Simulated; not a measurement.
# Rh2MnSn, ωPBEh: a self-consistent calculation at fixed positions

Program: an electronic-structure code (development build), plane waves with its own PAW datasets. The cell matches entry 1539535 of the Crystallography Open Database, at 1.030 times its volume per atom.

## Input

Lengths are in Å, energies in eV and positions fractional. Keys for the starting density, mixing and convergence are left out.

```yaml
crystal:
  lattice:
    - [0.0, 3.15140761, 3.15140761]
    - [3.15140761, 0.0, 3.15140761]
    - [3.15140761, 3.15140761, 0.0]
  atoms:
    - { symbol: Rh, position: [0.25, 0.25, 0.25], spin: 1.0 }
    - { symbol: Rh, position: [0.75, 0.75, 0.75], spin: 1.0 }
    - { symbol: Mn, position: [0.0, 0.0, 0.0], spin: 4.5 }
    - { symbol: Sn, position: [0.5, 0.5, 0.5] }
kpoints:
  mp_grid: { grid: [5, 5, 5], shift: [0, 0, 0] }
magnetization:
  spin_polarized: true
scf:
  occupations: { method: cold, width: 0.0762 }
hamiltonian:
  pseudopotentials: { kind: paw }
  xc: wpbeh
basis:
  ecutwfc: 420
```

## Result

- Free energy: -22732.0532 eV per cell, -5683.0133 eV per atom (its zero depends on the PAW datasets)
- Energy extrapolated to zero smearing: -22732.0526 eV per cell
- Valence electrons: 63
- k-points at the start of the run: 10
- Spin: collinear
- Total spin moment of the cell: about 5.2 μB

Electrons near each atom are the smooth valence density's integral over a sphere (radii in Å: Rh 1.40, Mn 1.40, Sn 1.40). The spheres may overlap, only waves up to 11 Å⁻¹ are summed, and the values aren't ionic charges. The spin moments are the program's own, from other spheres that don't overlap.

| Atom | Electrons | Spin moment, μB |
|---|---|---|
| Rh 1 | 16.37 | 0.52 |
| Rh 2 | 16.37 | 0.52 |
| Mn 3 | 14.22 | 4.26 |
| Sn 4 | 12.45 | -0.03 |

Long-wave Fourier components of the smooth valence density, as its integral over the cell times exp(-iG·r), in electrons:

| h k l | d, Å | Re | Im |
|---|---|---|---|
| 0 0 1 | 3.639 | 2.03 | 0.00 |
| 0 1 0 | 3.639 | 2.03 | 0.00 |
| 1 0 0 | 3.639 | 2.03 | 0.00 |
| 1 1 1 | 3.639 | 2.03 | 0.00 |
| 0 1 1 | 3.151 | -3.26 | 0.00 |
| 1 0 1 | 3.151 | -3.26 | 0.00 |
| 1 1 0 | 3.151 | -3.26 | 0.00 |
| 0 1 -1 | 2.228 | 29.9 | 0.00 |
| 1 0 -1 | 2.228 | 29.9 | 0.00 |
| 1 1 2 | 2.228 | 29.9 | 0.00 |
| 1 2 1 | 2.228 | 29.9 | 0.00 |
| 1 -1 0 | 2.228 | 29.9 | 0.00 |
| 2 1 1 | 2.228 | 29.9 | 0.00 |
| 0 1 2 | 1.900 | 2.29 | 0.00 |

This state isn't known to be the ground state.
